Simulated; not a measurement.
# Na6B2O6, a composed functional: a self-consistent calculation at fixed positions

Program: an electronic-structure code (development build), plane waves with its own PAW datasets. The cell is a slab in vacuum. It was generated, and needn't be a real material.

## Input

Lengths are in Å, energies in eV and positions fractional. Keys for the starting density, mixing and convergence are left out.

```yaml
crystal:
  lattice:
    - [6.10136, 0.0, 0.0]
    - [-2.573214, 5.297262, 0.0]
    - [0.0, 0.0, 22.32143991]
  atoms:
    - { symbol: Na, position: [0.197865, 0.702723, 0.47139281] }
    - { symbol: Na, position: [0.431646, 0.962756, 0.61688932] }
    - { symbol: Na, position: [0.582369, 0.594218, 0.39836074] }
    - { symbol: Na, position: [0.851106, 0.849121, 0.54598854] }
    - { symbol: Na, position: [0.70792, 0.213436, 0.47208232] }
    - { symbol: Na, position: [0.945054, 0.468, 0.61920019] }
    - { symbol: B, position: [0.071055, 0.081135, 0.40561144] }
    - { symbol: B, position: [0.32084, 0.339437, 0.54439819] }
    - { symbol: O, position: [0.312846, 0.178464, 0.38079981] }
    - { symbol: O, position: [0.566186, 0.432241, 0.52651991] }
    - { symbol: O, position: [0.943861, 0.221756, 0.40027565] }
    - { symbol: O, position: [0.173235, 0.473454, 0.54821286] }
    - { symbol: O, position: [0.972867, 0.858203, 0.4202304] }
    - { symbol: O, position: [0.22227, 0.112767, 0.56756826] }
kpoints:
  mp_grid: { grid: [4, 4, 1], shift: [0.5, 0.5, 0.0] }
magnetization:
  spin_polarized: false
scf:
  occupations: { method: cold, width: 0.0586 }
  lower_state_search: "off"
hamiltonian:
  pseudopotentials: { kind: paw }
  xc: { exchange: r2scan, correlation: pbesol }
efield:
  axis: 3
  dipole_correction: true
basis:
  ecutwfc: 500
```

## Result

- Free energy: -12681.5412 eV per cell, -905.8244 eV per atom (its zero depends on the PAW datasets)
- Energy extrapolated to zero smearing: -12681.5398 eV per cell
- Valence electrons: 96
- k-points at the start of the run: 8
- Spin: not polarised

Electrons near each atom are the smooth valence density's integral over a sphere (radii in Å: Na 1.40, B 1.15, O 0.95). The spheres may overlap, only waves up to 11 Å⁻¹ are summed, and the values aren't ionic charges.

| Atom | Electrons |
|---|---|
| Na 1 | 8.36 |
| Na 2 | 8.29 |
| Na 3 | 8.24 |
| Na 4 | 8.34 |
| Na 5 | 8.40 |
| Na 6 | 8.31 |
| B 7 | 5.93 |
| B 8 | 5.29 |
| O 9 | 5.69 |
| O 10 | 5.83 |
| O 11 | 5.79 |
| O 12 | 5.84 |
| O 13 | 6.00 |
| O 14 | 5.96 |

Long-wave Fourier components of the smooth valence density, as the integral over the cell of the density times exp(-iG·r), in electrons:

| h k l | d, Å | Re | Im |
|---|---|---|---|
| 0 0 1 | 22.321 | -83.2 | -0.08 |
| 0 0 2 | 11.161 | 50.8 | 0.35 |
| 0 0 3 | 7.441 | -13.4 | -0.19 |
| 0 0 4 | 5.580 | -14.4 | -1.17 |
| 1 0 0 | 5.488 | 6.99 | -3.90 |
| 1 0 1 | 5.329 | -3.97 | 3.03 |
| 1 0 -1 | 5.329 | -8.80 | 2.74 |
| 0 1 0 | 5.297 | -1.29 | -5.54 |
| 0 1 1 | 5.154 | -0.19 | 3.13 |
| 0 1 -1 | 5.154 | 3.72 | 4.94 |
| 1 -1 0 | 5.078 | 2.24 | -7.33 |
| 1 -1 1 | 4.952 | -1.32 | -6.31 |
| 1 -1 -1 | 4.952 | -3.57 | 18.5 |
| 1 0 2 | 4.925 | -0.28 | -0.24 |

This state isn't known to be the ground state.
